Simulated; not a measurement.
# Br4S4, PBE: a self-consistent calculation at fixed positions

Program: an electronic-structure code (development build), plane waves with its own PAW datasets. The cell is strained, with displaced atoms. It was generated, and needn't be a real material.

## Input

Lengths are in Å, energies in eV and positions fractional. Keys for the starting density, mixing and convergence are left out.

```yaml
crystal:
  lattice:
    - [-13.966843, 0.003954, 0.002877]
    - [0.000435, -3.492777, 2.703676]
    - [-0.001554, 3.481138, 2.688613]
  atoms:
    - { symbol: Br, position: [0.842265, 0.948185, 0.98335] }
    - { symbol: Br, position: [0.157257, 0.033188, 0.964042] }
    - { symbol: Br, position: [0.659404, 0.41554, 0.611203] }
    - { symbol: Br, position: [0.348546, 0.563336, 0.443057] }
    - { symbol: S, position: [0.949893, 0.205246, 0.455466] }
    - { symbol: S, position: [0.045267, 0.436897, 0.218928] }
    - { symbol: S, position: [0.546813, 0.656952, 0.874963] }
    - { symbol: S, position: [0.448425, 0.951902, 0.737613] }
kpoints:
  mp_grid: { grid: [2, 4, 4], shift: [0.0, 0.5, 0.5] }
magnetization:
  spin_polarized: false
scf:
  occupations: { method: fermi_dirac }
  lower_state_search: "off"
hamiltonian:
  pseudopotentials: { kind: paw }
  xc: pbe
basis:
  ecutwfc: 420
```

## Result

- Free energy: -14739.7808 eV per cell, -1842.4726 eV per atom (its zero depends on the PAW datasets)
- Energy extrapolated to zero smearing: -14739.7727 eV per cell
- Valence electrons: 52
- k-points at the start of the run: 16
- Spin: not polarised

Electrons near each atom are the smooth valence density's integral over a sphere (radii in Å: Br 1.40, S 1.32). The spheres may overlap, only waves up to 11 Å⁻¹ are summed, and the values aren't ionic charges.

| Atom | Electrons |
|---|---|
| Br 1 | 5.90 |
| Br 2 | 5.92 |
| Br 3 | 6.17 |
| Br 4 | 5.98 |
| S 5 | 5.07 |
| S 6 | 5.12 |
| S 7 | 5.49 |
| S 8 | 5.22 |

Long-wave Fourier components of the smooth valence density, as its integral over the cell times exp(-iG·r), in electrons:

| h k l | d, Å | Re | Im |
|---|---|---|---|
| 1 0 0 | 13.967 | -0.11 | 0.19 |
| 2 0 0 | 6.983 | 7.50 | 0.76 |
| 3 0 0 | 4.656 | -0.02 | -0.72 |
| 0 1 0 | 4.275 | -0.27 | -0.73 |
| 0 0 1 | 4.257 | 0.80 | 4.41 |
| 1 -1 0 | 4.088 | 3.68 | 7.80 |
| 1 1 0 | 4.088 | 6.49 | -8.69 |
| 1 0 1 | 4.073 | 0.39 | -9.83 |
| 1 0 -1 | 4.071 | 7.06 | 10.5 |
| 2 -1 0 | 3.646 | 1.69 | 4.77 |
| 2 1 0 | 3.646 | -4.00 | 3.99 |
| 2 0 1 | 3.636 | 1.02 | -4.04 |
| 2 0 -1 | 3.634 | -2.89 | -4.21 |
| 4 0 0 | 3.492 | -5.69 | 0.77 |

This state isn't known to be the ground state.
